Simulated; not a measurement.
# Cd2Ti2O6, PBE +U: a self-consistent calculation at fixed positions

Program: an electronic-structure code (development build), plane waves with its own PAW datasets. The cell is a known structure type with other elements put in, at an estimated volume. It was generated, and needn't be a real material.

## Input

Lengths are in Å, energies in eV and positions fractional. Keys for the starting density, mixing and convergence are left out.

```yaml
crystal:
  lattice:
    - [3.822698, 0.0, 3.822698]
    - [0.0, 3.822698, 0.0]
    - [3.822698, 0.0, -3.822698]
  atoms:
    - { symbol: Cd, position: [0.0, 0.0, 0.0] }
    - { symbol: Cd, position: [0.5, 0.0, 0.5] }
    - { symbol: Ti, position: [0.0, 0.5, 0.5], spin: 1.0 }
    - { symbol: Ti, position: [0.5, 0.5, 0.0], spin: 1.0 }
    - { symbol: O, position: [0.25, 0.5, 0.75] }
    - { symbol: O, position: [0.75, 0.5, 0.25] }
    - { symbol: O, position: [0.0, 0.0, 0.5] }
    - { symbol: O, position: [0.5, 0.0, 0.0] }
    - { symbol: O, position: [0.25, 0.5, 0.25] }
    - { symbol: O, position: [0.75, 0.5, 0.75] }
kpoints:
  mp_grid: { grid: [4, 5, 4], shift: [0.5, 0.0, 0.5] }
magnetization:
  spin_polarized: true
scf:
  occupations: { method: gaussian, width: 0.0568 }
hamiltonian:
  pseudopotentials: { kind: paw }
  xc: pbe
  hubbard:
    sites: [{ species: Ti, l: d, u_eff: 2.59 }]
    projectors: all-electron-ortho-atomic
basis:
  ecutwfc: 420
```

## Result

- Free energy: -24914.0008 eV per cell, -2491.4001 eV per atom (its zero depends on the PAW datasets)
- Energy extrapolated to zero smearing: -24914.0008 eV per cell
- Valence electrons: 100
- k-points at the start of the run: 9
- Spin: collinear, with every site's spin moment under 0.01 μB

Electrons near each atom are the smooth valence density's integral over a sphere (radii in Å: Cd 1.40, Ti 1.40, O 0.95). The spheres may overlap, only waves up to 11 Å⁻¹ are summed, and the values aren't ionic charges.

| Atom | Electrons |
|---|---|
| Cd 1 | 18.34 |
| Cd 2 | 18.34 |
| Ti 3 | 12.39 |
| Ti 4 | 12.39 |
| O 5 | 5.75 |
| O 6 | 5.75 |
| O 7 | 5.75 |
| O 8 | 5.75 |
| O 9 | 5.75 |
| O 10 | 5.75 |

Long-wave Fourier components of the smooth valence density, as the integral over the cell of the density times exp(-iG·r), in electrons:

| h k l | d, Å | Re | Im |
|---|---|---|---|
| 0 1 0 | 3.823 | 3.61 | 0.00 |
| 1 0 1 | 3.823 | 3.61 | 0.00 |
| 1 0 -1 | 3.823 | 3.61 | 0.00 |
| 0 0 2 | 2.703 | 29.6 | 0.00 |
| 1 1 1 | 2.703 | 29.6 | 0.00 |
| 1 1 -1 | 2.703 | 29.6 | 0.00 |
| 1 -1 1 | 2.703 | 29.6 | 0.00 |
| 1 -1 -1 | 2.703 | 29.6 | 0.00 |
| 2 0 0 | 2.703 | 29.6 | 0.00 |
| 0 1 2 | 2.207 | 30.8 | 0.00 |
| 0 1 -2 | 2.207 | 30.8 | 0.00 |
| 2 1 0 | 2.207 | 30.8 | 0.00 |
| 2 -1 0 | 2.207 | 30.8 | 0.00 |
| 0 2 0 | 1.911 | 43.7 | 0.00 |

This state isn't known to be the ground state.
